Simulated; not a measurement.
# ClAl2Si2, r2SCAN: a self-consistent calculation at fixed positions

Program: an electronic-structure code (development build), plane waves with its own PAW datasets. The cell is a known structure type with other elements put in, then strained and with its atoms displaced. It was generated, and needn't be a real material.

## Input

Lengths are in Å, energies in eV and positions fractional. Keys for the starting density, mixing and convergence are left out.

```yaml
crystal:
  lattice:
    - [3.969719, 0.027418, 0.00803]
    - [-1.961115, 3.4354, -0.000867]
    - [0.013801, 0.006248, 6.839843]
  atoms:
    - { symbol: Cl, position: [0.009419, 0.003296, 0.995364] }
    - { symbol: Al, position: [0.310652, 0.63888, 0.634594] }
    - { symbol: Al, position: [0.655935, 0.330078, 0.359103] }
    - { symbol: Si, position: [0.347176, 0.665486, 0.26976] }
    - { symbol: Si, position: [0.666714, 0.315891, 0.741823] }
kpoints:
  mp_grid: { grid: [5, 5, 3], shift: [0.5, 0.0, 0.0] }
magnetization:
  spin_polarized: false
scf:
  occupations: { method: fermi_dirac, width: 0.0649 }
  lower_state_search: "off"
hamiltonian:
  pseudopotentials: { kind: paw }
  xc: r2scan
basis:
  ecutwfc: 500
```

## Result

- Free energy: -3440.4848 eV per cell, -688.0970 eV per atom (its zero depends on the PAW datasets)
- Energy extrapolated to zero smearing: -3440.4703 eV per cell
- Valence electrons: 21
- k-points at the start of the run: 38
- Spin: not polarised

Electrons near each atom are the smooth valence density's integral over a sphere (radii in Å: Cl 1.28, Al 1.40, Si 1.40). The spheres may overlap, only waves up to 11 Å⁻¹ are summed, and the values aren't ionic charges.

| Atom | Electrons |
|---|---|
| Cl 1 | 6.15 |
| Al 2 | 2.36 |
| Al 3 | 2.37 |
| Si 4 | 3.45 |
| Si 5 | 3.35 |

Long-wave Fourier components of the smooth valence density, as its integral over the cell times exp(-iG·r), in electrons:

| h k l | d, Å | Re | Im |
|---|---|---|---|
| 0 0 1 | 6.840 | 2.69 | 0.13 |
| 1 0 0 | 3.461 | 1.74 | -0.29 |
| 0 1 0 | 3.449 | 1.85 | -0.21 |
| 1 -1 0 | 3.420 | 1.90 | 0.03 |
| 0 0 2 | 3.420 | 0.84 | 0.43 |
| 1 0 1 | 3.094 | 3.02 | 0.21 |
| 1 0 -1 | 3.083 | 5.34 | -0.41 |
| 0 1 1 | 3.082 | 5.56 | 0.05 |
| 0 1 -1 | 3.077 | 2.90 | -0.27 |
| 1 -1 1 | 3.062 | 5.31 | -0.35 |
| 1 -1 -1 | 3.056 | 2.92 | -0.13 |
| 1 0 2 | 2.438 | 3.07 | -0.12 |
| 0 1 2 | 2.431 | 2.68 | 0.10 |
| 1 0 -2 | 2.427 | 2.76 | -0.25 |

This state isn't known to be the ground state.
